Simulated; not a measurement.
# Ir6B4Tm2, PBE: a self-consistent calculation at fixed positions

Program: an electronic-structure code (development build), plane waves with its own PAW datasets. The cell is a known structure type with other elements put in, at an estimated volume. It was generated, and needn't be a real material.

## Input

Lengths are in Å, energies in eV and positions fractional. Keys for the starting density, mixing and convergence are left out.

```yaml
crystal:
  lattice:
    - [0.0, 9.29341627, 0.0]
    - [-2.68277815, 4.64670814, 2.98021648]
    - [2.68277815, 4.64670814, 2.98021648]
  atoms:
    - { symbol: Ir, position: [0.25, 0.25, 0.25] }
    - { symbol: Ir, position: [0.75, 0.75, 0.75] }
    - { symbol: Ir, position: [0.0, 0.0, 0.5] }
    - { symbol: Ir, position: [0.5, 0.5, 0.0] }
    - { symbol: Ir, position: [0.0, 0.5, 0.0] }
    - { symbol: Ir, position: [0.5, 0.0, 0.5] }
    - { symbol: B, position: [0.33335, 5.0e-05, 0.99995] }
    - { symbol: B, position: [0.83335, 0.50005, 0.49995] }
    - { symbol: B, position: [0.16665, 0.50005, 0.49995] }
    - { symbol: B, position: [0.66665, 5.0e-05, 0.99995] }
    - { symbol: Tm, position: [0.0, 0.0, 0.0] }
    - { symbol: Tm, position: [0.5, 0.5, 0.5] }
kpoints:
  mp_grid: { grid: [4, 5, 5], shift: [0.5, 0.0, 0.0] }
magnetization:
  spin_polarized: true
scf:
  occupations: { method: gaussian, width: 0.0933 }
hamiltonian:
  pseudopotentials: { kind: paw }
  xc: pbe
basis:
  ecutwfc: 420
```

## Result

- Free energy: -98064.9935 eV per cell, -8172.0828 eV per atom (its zero depends on the PAW datasets)
- Energy extrapolated to zero smearing: -98064.9454 eV per cell
- Valence electrons: 160
- k-points at the start of the run: 50 (the crystal's symmetry wasn't imposed)
- Spin: collinear
- Total spin moment of the cell: about 3.1 μB

Electrons near each atom are the smooth valence density's integral over a sphere (radii in Å: Ir 1.40, B 1.15, Tm 1.40). The spheres may overlap, only waves up to 11 Å⁻¹ are summed, and the values aren't ionic charges. The spin moments are the program's own, from other spheres that don't overlap.

| Atom | Electrons | Spin moment, μB |
|---|---|---|
| Ir 1 | 16.58 | 0.02 |
| Ir 2 | 16.58 | 0.02 |
| Ir 3 | 16.58 | 0.01 |
| Ir 4 | 16.58 | 0.03 |
| Ir 5 | 16.58 | 0.01 |
| Ir 6 | 16.58 | 0.03 |
| B 7 | 3.46 | 0.00 |
| B 8 | 3.46 | 0.00 |
| B 9 | 3.46 | 0.00 |
| B 10 | 3.46 | 0.00 |
| Tm 11 | 21.02 | 1.47 |
| Tm 12 | 21.02 | 1.47 |

Long-wave Fourier components of the smooth valence density, as its integral over the cell times exp(-iG·r), in electrons:

| h k l | d, Å | Re | Im |
|---|---|---|---|
| 2 1 1 | 4.647 | 7.17 | 0.00 |
| 1 0 1 | 4.647 | 7.17 | 0.00 |
| 1 1 0 | 4.647 | 7.17 | 0.00 |
| 0 1 1 | 2.980 | -22.4 | 0.00 |
| 3 1 2 | 2.683 | 15.8 | 0.00 |
| 3 2 1 | 2.683 | 15.8 | 0.00 |
| 0 1 -1 | 2.683 | 15.8 | 0.00 |
| 2 2 2 | 2.509 | 42.2 | 0.00 |
| 2 0 0 | 2.509 | 42.2 | 0.00 |
| 1 1 2 | 2.509 | 42.2 | 0.00 |
| 1 2 1 | 2.509 | 42.2 | 0.00 |
| 1 0 -1 | 2.509 | 42.2 | 0.00 |
| 1 -1 0 | 2.509 | 42.2 | 0.00 |
| 4 2 2 | 2.323 | 68.2 | 0.00 |

This state isn't known to be the ground state. An open f shell has many self-consistent states, and a run often ends in a higher one.
